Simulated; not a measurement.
# Tl3Se3As, a composed functional: a self-consistent calculation at fixed positions

Program: an electronic-structure code (development build), plane waves with its own PAW datasets. The cell is strained, with displaced atoms. It was generated, and needn't be a real material.

## Input

Lengths are in Å, energies in eV and positions fractional. Keys for the starting density, mixing and convergence are left out.

```yaml
crystal:
  lattice:
    - [5.14784, 2.846776, 2.417984]
    - [-5.139193, 2.833929, 2.415419]
    - [-0.006803, -5.625949, 2.350713]
  atoms:
    - { symbol: Tl, position: [0.220677, 0.221662, 0.563254] }
    - { symbol: Tl, position: [0.585848, 0.23038, 0.211835] }
    - { symbol: Tl, position: [0.182245, 0.620025, 0.241494] }
    - { symbol: Se, position: [0.616342, 0.640824, 0.053418] }
    - { symbol: Se, position: [0.03902, 0.671236, 0.642432] }
    - { symbol: Se, position: [0.654083, 0.994298, 0.639325] }
    - { symbol: As, position: [0.741502, 0.758396, 0.770065] }
kpoints:
  mp_grid: { grid: [2, 2, 2], shift: [0, 0, 0] }
magnetization:
  spin_polarized: false
scf:
  occupations: { method: fermi_dirac }
hamiltonian:
  pseudopotentials: { kind: paw }
  xc:
    exchange: hjs_pbesol
    correlation: pbesol
    exx: { coeff: 0.306, omega: 0.248 }
basis:
  ecutwfc: 420
```

## Result

The hybrid ran on the mesh above. Its free energy and density were then corrected to a 3×3×4 mesh, by adding the change that a PBEsol run showed between the two meshes.

- Free energy: -55192.5021 eV per cell, -7884.6432 eV per atom (its zero depends on the PAW datasets)
- Valence electrons: 102
- k-points at the start of the run: 8
- Spin: not polarised

Electrons near each atom are the smooth valence density's integral over a sphere (radii in Å: Tl 1.40, Se 1.40, As 1.40). The spheres may overlap, only waves up to 11 Å⁻¹ are summed, and the values aren't ionic charges.

| Atom | Electrons |
|---|---|
| Tl 1 | 11.16 |
| Tl 2 | 11.17 |
| Tl 3 | 11.20 |
| Se 4 | 15.01 |
| Se 5 | 14.98 |
| Se 6 | 15.34 |
| As 7 | 14.57 |

Long-wave Fourier components of the smooth valence density, as the integral over the cell of the density times exp(-iG·r), in electrons:

| h k l | d, Å | Re | Im |
|---|---|---|---|
| 1 0 0 | 5.588 | -8.25 | 16.2 |
| 0 1 0 | 5.581 | -5.38 | 23.3 |
| 0 0 1 | 5.436 | -9.45 | 13.5 |
| 1 -1 0 | 5.144 | 4.06 | 0.85 |
| 1 0 -1 | 4.953 | -0.78 | 2.79 |
| 0 1 -1 | 4.943 | 3.20 | -4.90 |
| 1 -1 -1 | 3.739 | 17.5 | -12.0 |
| 1 -1 1 | 3.734 | 8.06 | 11.1 |
| 1 1 -1 | 3.672 | 17.1 | 7.46 |
| 1 1 0 | 3.325 | -22.5 | 20.4 |
| 0 1 1 | 3.316 | -27.1 | 21.2 |
| 1 0 1 | 3.316 | -27.0 | 21.4 |
| 2 -1 0 | 3.050 | -16.6 | 2.36 |
| 1 -2 0 | 3.046 | -0.41 | 4.96 |

This state isn't known to be the ground state.
